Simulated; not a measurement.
# SiBIr2Nd, PBE: a self-consistent calculation at fixed positions

Program: an electronic-structure code (development build), plane waves with its own PAW datasets. The cell is a crystal's, with a point defect. It was generated, and needn't be a real material.

## Input

Lengths are in Å, energies in eV and positions fractional. Keys for the starting density, mixing and convergence are left out.

```yaml
crystal:
  lattice:
    - [0.014748, 3.947195, -0.016815]
    - [3.939409, 0.014748, 0.018342]
    - [1.954371, 2.001788, -4.876099]
  atoms:
    - { symbol: Si, position: [0.396695, 0.364845, 0.234504] }
    - { symbol: B, position: [0.55182, 0.652934, 0.760276] }
    - { symbol: Ir, position: [0.785518, 0.242533, 0.499495] }
    - { symbol: Ir, position: [0.135475, 0.712934, 0.526215] }
    - { symbol: Nd, position: [0.033748, 0.010603, 0.9891] }
kpoints:
  mp_grid: { grid: [5, 5, 4], shift: [0.0, 0.5, 0.0] }
magnetization:
  spin_polarized: false
scf:
  occupations: { method: fermi_dirac }
  lower_state_search: "off"
hamiltonian:
  pseudopotentials: { kind: paw }
  xc: pbe
basis:
  ecutwfc: 420
```

## Result

- Free energy: -31993.9960 eV per cell, -6398.7992 eV per atom (its zero depends on the PAW datasets)
- Energy extrapolated to zero smearing: -31993.7184 eV per cell
- Valence electrons: 55
- k-points at the start of the run: 51
- Spin: not polarised

Electrons near each atom are the smooth valence density's integral over a sphere (radii in Å: Si 1.40, B 1.15, Ir 1.40, Nd 1.40). The spheres may overlap, only waves up to 11 Å⁻¹ are summed, and the values aren't ionic charges.

| Atom | Electrons |
|---|---|
| Si 1 | 4.05 |
| B 2 | 2.81 |
| Ir 3 | 16.48 |
| Ir 4 | 16.44 |
| Nd 5 | 11.69 |

Long-wave Fourier components of the smooth valence density, as its integral over the cell times exp(-iG·r), in electrons:

| h k l | d, Å | Re | Im |
|---|---|---|---|
| 0 0 1 | 4.877 | -16.7 | 2.63 |
| 1 0 1 | 3.670 | -2.50 | -3.08 |
| 0 1 0 | 3.664 | 3.85 | -0.69 |
| 1 0 0 | 3.648 | 15.3 | 0.39 |
| 0 1 1 | 3.641 | 5.44 | 0.12 |
| 1 1 1 | 2.799 | -7.79 | -5.94 |
| 1 -1 0 | 2.778 | -9.40 | -2.12 |
| 1 0 2 | 2.520 | 11.1 | 0.01 |
| 0 1 -1 | 2.519 | 8.94 | 0.18 |
| 1 0 -1 | 2.499 | -2.77 | -3.66 |
| 0 1 2 | 2.496 | 6.83 | -0.09 |
| 0 0 2 | 2.438 | 18.3 | -1.66 |
| 1 1 0 | 2.428 | 16.9 | 3.27 |
| 1 -1 1 | 2.427 | 18.9 | 0.32 |

This state isn't known to be the ground state.
